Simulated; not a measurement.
# MgSmO3, r2SCAN +U with spin-orbit coupling: a self-consistent calculation at fixed positions

Program: an electronic-structure code (development build), plane waves with its own PAW datasets. The cell is a known structure type with other elements put in, then strained and with its atoms displaced. It was generated, and needn't be a real material.

## Input

Lengths are in Å, energies in eV and positions fractional. Keys for the starting density, mixing and convergence are left out.

```yaml
crystal:
  lattice:
    - [3.874231, -0.12557, 0.014726]
    - [-0.12557, 3.612063, -0.028159]
    - [0.014726, -0.028159, 3.870121]
  atoms:
    - { symbol: Mg, position: [0.489716, 0.494651, 0.497567] }
    - { symbol: Sm, position: [0.003718, 0.008321, 0.009605], spin: 5, spin_axis: [0.0038, -0.00728, 0.99997] }
    - { symbol: O, position: [0.495415, 0.510628, 0.007635] }
    - { symbol: O, position: [0.005789, 0.509066, 0.51341] }
    - { symbol: O, position: [0.506886, 0.001077, 0.500278] }
kpoints:
  mp_grid: { grid: [5, 5, 5], shift: [0.5, 0.5, 0.0] }
magnetization:
  noncollinear: true
  spin_orbit: true
scf:
  occupations: { method: fermi_dirac }
hamiltonian:
  pseudopotentials: { kind: paw_fr }
  xc: r2scan
  hubbard:
    projectors: all-electron-ortho-atomic
    sites: [{ species: Sm, l: f, u_eff: 4.09 }]
basis:
  ecutwfc: 500
```

## Result

- Free energy: -11877.0055 eV per cell, -2375.4011 eV per atom (its zero depends on the PAW datasets)
- Energy extrapolated to zero smearing: -11876.9794 eV per cell
- Valence electrons: 44
- k-points at the start of the run: 125
- Spin: spinor wavefunctions
- Total spin moment of the cell: about (0.0, 0.0, 4.0) μB

Electrons near each atom are the smooth valence density's integral over a sphere (radii in Å: Mg 1.40, Sm 1.40, O 0.95). The spheres may overlap, only waves up to 11 Å⁻¹ are summed, and the values aren't ionic charges. The spin moments are the program's own, under a smooth weight round each atom that overlaps its neighbours', so an atom can show some of a neighbour's spin and they needn't add up to the total.

| Atom | Electrons | Spin moment (x, y, z), μB |
|---|---|---|
| Mg 1 | 11.45 | 0.00, 0.00, -0.12 |
| Sm 2 | 13.41 | 0.02, -0.04, 4.81 |
| O 3 | 5.72 | 0.00, 0.00, -0.26 |
| O 4 | 5.71 | 0.00, 0.00, -0.31 |
| O 5 | 5.73 | 0.00, 0.00, -0.44 |

Eigenvalues of the Hubbard occupation matrices (spin and orbital together):

- Sm 2 4f: 0.00 0.00 0.00 0.00 0.01 0.01 0.02 0.03 0.05 1.00 1.00 1.00 1.00 1.00

Long-wave Fourier components of the smooth valence density, as its integral over the cell times exp(-iG·r), in electrons:

| h k l | d, Å | Re | Im |
|---|---|---|---|
| 0 0 1 | 3.870 | -2.56 | -0.56 |
| 1 0 0 | 3.868 | -2.59 | -0.87 |
| 0 1 0 | 3.606 | -2.80 | -0.19 |
| 1 0 1 | 2.745 | 10.4 | 0.30 |
| 1 -1 0 | 2.730 | 10.4 | 0.92 |
| 1 0 -1 | 2.726 | 10.4 | -0.08 |
| 0 1 -1 | 2.658 | 10.2 | 0.40 |
| 0 1 1 | 2.619 | 9.97 | -0.58 |
| 1 1 0 | 2.553 | 9.73 | 0.55 |
| 1 -1 1 | 2.248 | 10.5 | -0.68 |
| 1 -1 -1 | 2.214 | 10.2 | 1.18 |
| 1 1 -1 | 2.137 | 9.64 | -0.75 |
| 1 1 1 | 2.126 | 9.47 | -2.49 |
| 0 0 2 | 1.935 | 19.0 | -1.17 |

This state isn't known to be the ground state. An open f shell has many self-consistent states, and a run often ends in a higher one.
